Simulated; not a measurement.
# Ru3Zr3Si3, PBEsol: a self-consistent calculation at fixed positions

Program: an electronic-structure code (development build), plane waves with its own PAW datasets. The cell is strained, with displaced atoms. It was generated, and needn't be a real material.

## Input

Lengths are in Å, energies in eV and positions fractional. Keys for the starting density, mixing and convergence are left out.

```yaml
crystal:
  lattice:
    - [3.359024, 5.812678, -0.000861]
    - [-3.355535, 5.810663, 9.0e-05]
    - [-0.000522, -0.000245, 3.687459]
  atoms:
    - { symbol: Ru, position: [0.242309, 0.756147, 0.038573] }
    - { symbol: Ru, position: [0.760545, 0.022661, 0.963285] }
    - { symbol: Ru, position: [0.980009, 0.269253, 0.957841] }
    - { symbol: Zr, position: [0.561895, 0.412914, 0.521132] }
    - { symbol: Zr, position: [0.413007, 0.021318, 0.478785] }
    - { symbol: Zr, position: [0.991196, 0.555627, 0.479977] }
    - { symbol: Si, position: [0.033074, 0.970489, 0.524876] }
    - { symbol: Si, position: [0.390021, 0.318103, 0.038805] }
    - { symbol: Si, position: [0.678036, 0.689595, 0.049878] }
kpoints:
  mp_grid: { grid: [3, 3, 5], shift: [0.5, 0.0, 0.0] }
magnetization:
  spin_polarized: false
scf:
  occupations: { method: fermi_dirac }
  lower_state_search: "off"
hamiltonian:
  pseudopotentials: { kind: paw }
  xc: pbesol
basis:
  ecutwfc: 420
```

## Result

- Free energy: -31705.8445 eV per cell, -3522.8716 eV per atom (its zero depends on the PAW datasets)
- Energy extrapolated to zero smearing: -31705.7567 eV per cell
- Valence electrons: 96
- k-points at the start of the run: 23
- Spin: not polarised

Electrons near each atom are the smooth valence density's integral over a sphere (radii in Å: Ru 1.40, Zr 1.40, Si 1.40). The spheres may overlap, only waves up to 11 Å⁻¹ are summed, and the values aren't ionic charges.

| Atom | Electrons |
|---|---|
| Ru 1 | 15.39 |
| Ru 2 | 15.47 |
| Ru 3 | 15.31 |
| Zr 4 | 10.30 |
| Zr 5 | 10.18 |
| Zr 6 | 10.22 |
| Si 7 | 4.09 |
| Si 8 | 4.16 |
| Si 9 | 3.78 |

Long-wave Fourier components of the smooth valence density, as its integral over the cell times exp(-iG·r), in electrons:

| h k l | d, Å | Re | Im |
|---|---|---|---|
| 1 0 0 | 5.816 | 7.06 | 1.05 |
| 0 1 0 | 5.813 | 5.34 | -4.34 |
| 1 1 0 | 5.812 | 8.38 | 0.91 |
| 0 0 1 | 3.688 | 12.9 | 1.19 |
| 1 -1 0 | 3.357 | -17.3 | 6.56 |
| 2 1 0 | 3.357 | -13.4 | -11.4 |
| 1 2 0 | 3.355 | -8.43 | 11.2 |
| 1 0 -1 | 3.115 | 18.4 | -0.15 |
| 0 1 1 | 3.114 | 17.7 | 1.98 |
| 1 1 -1 | 3.114 | 14.7 | -0.96 |
| 1 0 1 | 3.114 | 7.33 | 4.74 |
| 0 1 -1 | 3.114 | 5.62 | -1.14 |
| 1 1 1 | 3.113 | 15.1 | 0.95 |
| 2 0 0 | 2.908 | 3.23 | 4.17 |

This state isn't known to be the ground state.
